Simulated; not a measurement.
# Cd2Au2Se4Cs2, a composed functional: a self-consistent calculation at fixed positions

Program: an electronic-structure code (development build), plane waves with its own PAW datasets. The cell is a known structure type with other elements put in, at an estimated volume, with no exact symmetry. It was generated, and needn't be a real material.

## Input

Lengths are in Å, energies in eV and positions fractional. Keys for the starting density, mixing and convergence are left out.

```yaml
crystal:
  lattice:
    - [6.60598394, -0.09850395, 0.00659593]
    - [3.40814184, -7.16134048, -0.04282802]
    - [-0.00604801, -0.03962455, -6.07496944]
  atoms:
    - { symbol: Cd, position: [0.73021, 0.01925, 0.507615] }
    - { symbol: Cd, position: [0.252083, 0.97787, 0.515385] }
    - { symbol: Au, position: [0.523885, 0.970358, 0.995934] }
    - { symbol: Au, position: [0.018079, 0.011092, 0.995037] }
    - { symbol: Se, position: [0.630644, 0.776848, 0.706092] }
    - { symbol: Se, position: [0.896002, 0.228741, 0.693352] }
    - { symbol: Se, position: [0.386753, 0.232989, 0.281282] }
    - { symbol: Se, position: [0.100219, 0.780035, 0.273229] }
    - { symbol: Cs, position: [0.244665, 0.495784, 0.778595] }
    - { symbol: Cs, position: [0.743648, 0.479198, 0.254233] }
kpoints:
  mp_grid: { grid: [3, 3, 3], shift: [0.0, 0.5, 0.0] }
magnetization:
  spin_polarized: false
scf:
  occupations: { method: fermi_dirac }
  lower_state_search: "off"
hamiltonian:
  pseudopotentials: { kind: paw }
  xc: { exchange: b88, correlation: lyp }
basis:
  ecutwfc: 420
```

## Result

- Free energy: -76197.6877 eV per cell, -7619.7688 eV per atom (its zero depends on the PAW datasets)
- Energy extrapolated to zero smearing: -76197.6877 eV per cell
- Valence electrons: 160
- k-points at the start of the run: 14
- Spin: not polarised

Electrons near each atom are the smooth valence density's integral over a sphere (radii in Å: Cd 1.40, Au 1.40, Se 1.40, Cs 1.40). The spheres may overlap, only waves up to 11 Å⁻¹ are summed, and the values aren't ionic charges.

| Atom | Electrons |
|---|---|
| Cd 1 | 18.86 |
| Cd 2 | 18.80 |
| Au 3 | 17.97 |
| Au 4 | 17.97 |
| Se 5 | 15.37 |
| Se 6 | 15.25 |
| Se 7 | 15.11 |
| Se 8 | 15.19 |
| Cs 9 | 6.69 |
| Cs 10 | 6.71 |

Long-wave Fourier components of the smooth valence density, as its integral over the cell times exp(-iG·r), in electrons:

| h k l | d, Å | Re | Im |
|---|---|---|---|
| 0 1 0 | 7.109 | 65.4 | 0.92 |
| 0 0 1 | 6.075 | -15.0 | 2.31 |
| 1 1 0 | 6.059 | 0.79 | -1.78 |
| 1 0 0 | 5.923 | -0.05 | 1.85 |
| 0 1 1 | 4.648 | -6.15 | 6.46 |
| 0 1 -1 | 4.589 | -4.07 | -0.02 |
| 1 1 1 | 4.297 | 22.2 | -3.07 |
| 1 1 -1 | 4.282 | -26.3 | 2.55 |
| 1 0 -1 | 4.256 | 23.5 | -3.78 |
| 1 0 1 | 4.225 | -20.5 | -2.22 |
| 1 2 0 | 3.906 | 3.12 | -7.22 |
| 1 -1 0 | 3.797 | -2.57 | 2.91 |
| 0 2 0 | 3.555 | 16.1 | 7.46 |
| 2 1 0 | 3.302 | 49.1 | -10.8 |

This state isn't known to be the ground state.
